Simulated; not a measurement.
# I3Te3O6F2Be4B2, r2SCAN: a self-consistent calculation at fixed positions

Program: an electronic-structure code (development build), plane waves with its own PAW datasets. The cell is a stack of two films. It was generated, and needn't be a real material.

## Input

Lengths are in Å, energies in eV and positions fractional. Keys for the starting density, mixing and convergence are left out.

```yaml
crystal:
  lattice:
    - [4.664524, -0.00942, -0.001839]
    - [2.340083, -4.046391, -0.007598]
    - [-0.008428, 0.035352, 21.338781]
  atoms:
    - { symbol: I, position: [0.690216, 0.514323, 0.07887] }
    - { symbol: I, position: [0.022392, 0.837167, 0.291603] }
    - { symbol: I, position: [0.328156, 0.209182, 0.505863] }
    - { symbol: Te, position: [0.004221, 0.857353, 0.129388] }
    - { symbol: Te, position: [0.359027, 0.16856, 0.342233] }
    - { symbol: Te, position: [0.67086, 0.520077, 0.551881] }
    - { symbol: O, position: [0.694633, 0.47148, 0.931238] }
    - { symbol: O, position: [0.670799, 0.141209, 0.755747] }
    - { symbol: F, position: [0.672566, 0.797173, 0.84451] }
    - { symbol: F, position: [0.008534, 0.139048, 0.671421] }
    - { symbol: Be, position: [0.676907, 0.784755, 0.90261] }
    - { symbol: Be, position: [0.353388, 0.46702, 0.949456] }
    - { symbol: Be, position: [0.682132, 0.799754, 0.776042] }
    - { symbol: Be, position: [0.014443, 0.139253, 0.733149] }
    - { symbol: B, position: [0.013422, 0.152586, 0.927515] }
    - { symbol: B, position: [0.331364, 0.465278, 0.757205] }
    - { symbol: O, position: [0.349323, 0.769641, 0.757774] }
    - { symbol: O, position: [0.044492, 0.47169, 0.753871] }
    - { symbol: O, position: [0.008992, 0.826338, 0.926379] }
    - { symbol: O, position: [0.325768, 0.147549, 0.928318] }
kpoints:
  mp_grid: { grid: [5, 5, 1], shift: [0.0, 0.5, 0.5] }
magnetization:
  spin_polarized: false
scf:
  occupations: { method: fermi_dirac }
  lower_state_search: "off"
hamiltonian:
  pseudopotentials: { kind: paw }
  xc: r2scan
basis:
  ecutwfc: 500
```

## Result

- Free energy: -49295.1368 eV per cell, -2464.7568 eV per atom (its zero depends on the PAW datasets)
- Energy extrapolated to zero smearing: -49295.0312 eV per cell
- Valence electrons: 163
- k-points at the start of the run: 13
- Spin: not polarised

Electrons near each atom are the smooth valence density's integral over a sphere (radii in Å: I 1.40, Te 1.40, O 0.95, F 0.96, Be 1.31, B 1.15). The spheres may overlap, only waves up to 11 Å⁻¹ are summed, and the values aren't ionic charges.

| Atom | Electrons |
|---|---|
| I 1 | 15.09 |
| I 2 | 15.04 |
| I 3 | 15.04 |
| Te 4 | 14.05 |
| Te 5 | 14.03 |
| Te 6 | 13.98 |
| O 7 | 5.95 |
| O 8 | 5.88 |
| F 9 | 7.02 |
| F 10 | 6.87 |
| Be 11 | 6.73 |
| Be 12 | 3.26 |
| Be 13 | 5.02 |
| Be 14 | 5.84 |
| B 15 | 4.02 |
| B 16 | 4.60 |
| O 17 | 5.91 |
| O 18 | 6.03 |
| O 19 | 5.83 |
| O 20 | 5.92 |

Long-wave Fourier components of the smooth valence density, as its integral over the cell times exp(-iG·r), in electrons:

| h k l | d, Å | Re | Im |
|---|---|---|---|
| 0 0 1 | 21.339 | 4.55 | 4.21 |
| 0 0 2 | 10.669 | 0.47 | 3.73 |
| 0 0 3 | 7.113 | -5.23 | -2.47 |
| 0 0 4 | 5.335 | 5.31 | -29.2 |
| 0 0 5 | 4.268 | -55.6 | 46.1 |
| 1 1 0 | 4.047 | -1.48 | -4.75 |
| 0 1 0 | 4.042 | 3.36 | 0.19 |
| 1 0 0 | 4.033 | 4.90 | 3.10 |
| 1 1 -1 | 3.978 | -2.82 | 4.77 |
| 1 1 1 | 3.974 | 34.0 | -5.38 |
| 0 1 -1 | 3.973 | -11.6 | 35.3 |
| 0 1 1 | 3.969 | 5.06 | 15.0 |
| 1 0 1 | 3.964 | 3.20 | 8.91 |
| 1 0 -1 | 3.962 | 21.5 | 30.2 |

This state isn't known to be the ground state.
